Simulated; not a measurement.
# Mn4O2H2NiAl, r2SCAN: a self-consistent calculation at fixed positions

Program: an electronic-structure code (development build), plane waves with its own PAW datasets. The cell is a stack of two films. It was generated, and needn't be a real material.

## Input

Lengths are in Å, energies in eV and positions fractional. Keys for the starting density, mixing and convergence are left out.

```yaml
crystal:
  lattice:
    - [4.646996, 0.069511, -0.041151]
    - [0.516579, 3.523084, 0.038153]
    - [-0.05557, 0.076563, 6.378338]
  atoms:
    - { symbol: Mn, position: [0.720675, 0.867804, 0.183723], spin: 0.62 }
    - { symbol: O, position: [0.98022, 0.256452, 0.235482], spin: 0.62 }
    - { symbol: O, position: [0.471991, 0.496283, 0.157952], spin: 0.62 }
    - { symbol: H, position: [0.139346, 0.17957, 0.144465], spin: 0.62 }
    - { symbol: H, position: [0.322128, 0.577283, 0.231359], spin: 0.62 }
    - { symbol: Ni, position: [0.849355, 0.783237, 0.530444], spin: 0.62 }
    - { symbol: Mn, position: [0.852518, 0.287735, 0.817187], spin: 0.62 }
    - { symbol: Mn, position: [0.352864, 0.779539, 0.820053], spin: 0.62 }
    - { symbol: Mn, position: [0.357076, 0.269171, 0.522859], spin: 0.62 }
    - { symbol: Al, position: [0.352793, 0.261326, 0.827034], spin: 0.62 }
kpoints:
  mp_grid: { grid: [4, 5, 3], shift: [0.0, 0.0, 0.0] }
magnetization:
  spin_polarized: true
scf:
  occupations: { method: fermi_dirac, width: 0.0243 }
  lower_state_search: "off"
hamiltonian:
  pseudopotentials: { kind: paw }
  xc: r2scan
basis:
  ecutwfc: 500
```

## Result

- Free energy: -23158.7494 eV per cell, -2315.8749 eV per atom (its zero depends on the PAW datasets)
- Valence electrons: 95
- Spin: collinear
- Total spin moment of the cell: about 14.6 μB

Electrons near each atom are the smooth valence density's integral over a sphere (radii in Å: Mn 1.40, O 0.95, H 0.66, Ni 1.38, Al 1.40). The spheres may overlap, only waves up to 11 Å⁻¹ are summed, and the values aren't ionic charges. The spin moments are the program's own, from other spheres that don't overlap.

| Atom | Electrons | Spin moment, μB |
|---|---|---|
| Mn 1 | 14.63 | 3.38 |
| O 2 | 5.88 | 0.02 |
| O 3 | 6.03 | 0.01 |
| H 4 | 1.12 | 0.00 |
| H 5 | 1.41 | 0.00 |
| Ni 6 | 17.53 | 0.82 |
| Mn 7 | 14.46 | 3.50 |
| Mn 8 | 15.40 | 1.89 |
| Mn 9 | 14.48 | 3.30 |
| Al 10 | 5.99 | -0.02 |

Long-wave Fourier components of the smooth valence density, as its integral over the cell times exp(-iG·r), in electrons:

| h k l | d, Å | Re | Im |
|---|---|---|---|
| 0 0 1 | 6.376 | -7.88 | 7.86 |
| 1 0 0 | 4.587 | -1.73 | 12.5 |
| 1 0 -1 | 3.761 | -13.9 | -0.71 |
| 1 0 1 | 3.687 | 4.59 | 1.28 |
| 0 1 0 | 3.514 | 3.48 | 5.47 |
| 0 0 2 | 3.188 | -5.71 | -5.01 |
| 0 1 1 | 3.110 | 0.58 | -2.88 |
| 0 1 -1 | 3.046 | -2.96 | 1.75 |
| 1 1 0 | 3.034 | -7.24 | 3.84 |
| 1 1 1 | 2.747 | 31.1 | -8.19 |
| 1 1 -1 | 2.732 | 7.83 | -32.8 |
| 1 0 -2 | 2.644 | -7.76 | -6.11 |
| 1 -1 0 | 2.596 | 12.2 | 10.5 |
| 1 0 2 | 2.592 | 8.06 | -0.88 |

This state isn't known to be the ground state.
